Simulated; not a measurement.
# La2Se4V2N2, a composed functional: a self-consistent calculation at fixed positions

Program: an electronic-structure code (development build), plane waves with its own PAW datasets. The cell is a known structure type with other elements put in, at an estimated volume. It was generated, and needn't be a real material.

## Input

Lengths are in Å, energies in eV and positions fractional. Keys for the starting density, mixing and convergence are left out.

```yaml
crystal:
  lattice:
    - [0.0, 3.893633, 0.0]
    - [5.867906, -1.946817, 0.0]
    - [0.028288, 0.0, -8.453473]
  atoms:
    - { symbol: La, position: [0.23032, 0.46064, 0.80207] }
    - { symbol: La, position: [0.76968, 0.53936, 0.19793] }
    - { symbol: Se, position: [0.95307, 0.90614, 0.80056] }
    - { symbol: Se, position: [0.04693, 0.09386, 0.19944] }
    - { symbol: Se, position: [0.64068, 0.28136, 0.53517] }
    - { symbol: Se, position: [0.35932, 0.71864, 0.46483] }
    - { symbol: V, position: [0.5, 0.0, 0.0] }
    - { symbol: V, position: [0.0, 0.0, 0.5] }
    - { symbol: "N", position: [0.6629, 0.3258, 0.9418] }
    - { symbol: "N", position: [0.3371, 0.6742, 0.0582] }
kpoints:
  mp_grid: { grid: [5, 3, 2], shift: [0.5, 0.0, 0.0] }
magnetization:
  spin_polarized: false
scf:
  occupations: { method: methfessel_paxton, width: 0.1108 }
  lower_state_search: "off"
hamiltonian:
  pseudopotentials: { kind: paw }
  xc: { exchange: r2scan, correlation: pbe }
total_charge: 1
basis:
  ecutwfc: 500
```

## Result

- Free energy: -41066.4399 eV per cell, -4106.6440 eV per atom (its zero depends on the PAW datasets)
- Energy extrapolated to zero smearing: -41066.4389 eV per cell
- Valence electrons: 121
- k-points at the start of the run: 16
- Spin: not polarised

Electrons near each atom are the smooth valence density's integral over a sphere (radii in Å: La 1.40, Se 1.40, V 1.40, N 1.02). The spheres may overlap, only waves up to 11 Å⁻¹ are summed, and the values aren't ionic charges.

| Atom | Electrons |
|---|---|
| La 1 | 8.19 |
| La 2 | 8.19 |
| Se 3 | 15.09 |
| Se 4 | 15.09 |
| Se 5 | 15.08 |
| Se 6 | 15.08 |
| V 7 | 12.25 |
| V 8 | 11.90 |
| N 9 | 4.84 |
| N 10 | 4.84 |

Long-wave Fourier components of the smooth valence density, as its integral over the cell times exp(-iG·r), in electrons:

| h k l | d, Å | Re | Im |
|---|---|---|---|
| 0 0 1 | 8.454 | -4.97 | 0.00 |
| 0 1 0 | 5.868 | 20.7 | 0.00 |
| 0 1 1 | 4.828 | 1.60 | 0.00 |
| 0 1 -1 | 4.813 | 6.33 | 0.00 |
| 0 0 2 | 4.227 | 18.9 | 0.00 |
| 1 -1 0 | 3.696 | 4.97 | 0.00 |
| 1 0 0 | 3.696 | 4.97 | 0.00 |
| 0 1 2 | 3.435 | -8.94 | 0.00 |
| 0 1 -2 | 3.424 | 14.4 | 0.00 |
| 1 -1 -1 | 3.387 | -3.35 | 0.00 |
| 1 0 1 | 3.387 | -3.35 | 0.00 |
| 1 -1 1 | 3.385 | 4.21 | 0.00 |
| 1 0 -1 | 3.385 | 4.20 | 0.00 |
| 0 2 0 | 2.934 | 7.19 | 0.00 |

This state isn't known to be the ground state.
